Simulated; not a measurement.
# ISr2N, PBE with spin-orbit coupling: a self-consistent calculation at fixed positions

Program: an electronic-structure code (development build), plane waves with its own PAW datasets. The cell is strained, with displaced atoms. It was generated, and needn't be a real material.

## Input

Lengths are in Å, energies in eV and positions fractional. Keys for the starting density, mixing and convergence are left out.

```yaml
crystal:
  lattice:
    - [4.092116, -0.031211, 0.041864]
    - [-2.073087, 3.603087, -0.015328]
    - [0.098353, -2.379233, 7.831624]
  atoms:
    - { symbol: I, position: [0.048811, 0.037784, 0.011383] }
    - { symbol: Sr, position: [0.218934, 0.506427, 0.664176] }
    - { symbol: Sr, position: [0.771077, 0.516167, 0.279041] }
    - { symbol: "N", position: [0.518603, 0.967965, 0.508425] }
kpoints:
  mp_grid: { grid: [5, 5, 3], shift: [0.5, 0.0, 0.0] }
magnetization:
  noncollinear: true
  spin_orbit: true
scf:
  occupations: { method: fermi_dirac, width: 0.0254 }
hamiltonian:
  pseudopotentials: { kind: paw_fr }
  xc: pbe
basis:
  ecutwfc: 420
```

## Result

- Free energy: -14993.1644 eV per cell, -3748.2911 eV per atom (its zero depends on the PAW datasets)
- Energy extrapolated to zero smearing: -14993.1644 eV per cell
- Valence electrons: 42
- k-points at the start of the run: 38
- Spin: spinor wavefunctions, with every site's spin moment under 0.01 μB

Electrons near each atom are the smooth valence density's integral over a sphere (radii in Å: I 1.40, Sr 1.40, N 1.02). The spheres may overlap, only waves up to 11 Å⁻¹ are summed, and the values aren't ionic charges.

| Atom | Electrons |
|---|---|
| I 1 | 15.22 |
| Sr 2 | 8.12 |
| Sr 3 | 8.05 |
| N 4 | 4.56 |

Long-wave Fourier components of the smooth valence density, as its integral over the cell times exp(-iG·r), in electrons:

| h k l | d, Å | Re | Im |
|---|---|---|---|
| 0 0 1 | 7.834 | 4.50 | -1.93 |
| 0 0 2 | 3.917 | 8.01 | -5.43 |
| 0 1 -1 | 3.544 | 10.9 | -3.82 |
| 1 -1 0 | 3.528 | 6.17 | 0.36 |
| 1 0 0 | 3.502 | 8.71 | -2.95 |
| 1 -1 1 | 3.438 | 5.75 | -5.68 |
| 0 1 0 | 3.434 | 4.13 | -1.14 |
| 1 0 -1 | 3.364 | 4.45 | -1.33 |
| 0 1 -2 | 3.057 | 20.4 | -2.89 |
| 1 0 1 | 3.053 | 21.2 | -2.70 |
| 1 -1 -1 | 3.034 | 22.8 | -1.63 |
| 1 -1 2 | 2.869 | 12.5 | 2.18 |
| 0 1 1 | 2.856 | 9.26 | -3.12 |
| 1 0 -2 | 2.797 | 10.4 | -2.92 |

This state isn't known to be the ground state.
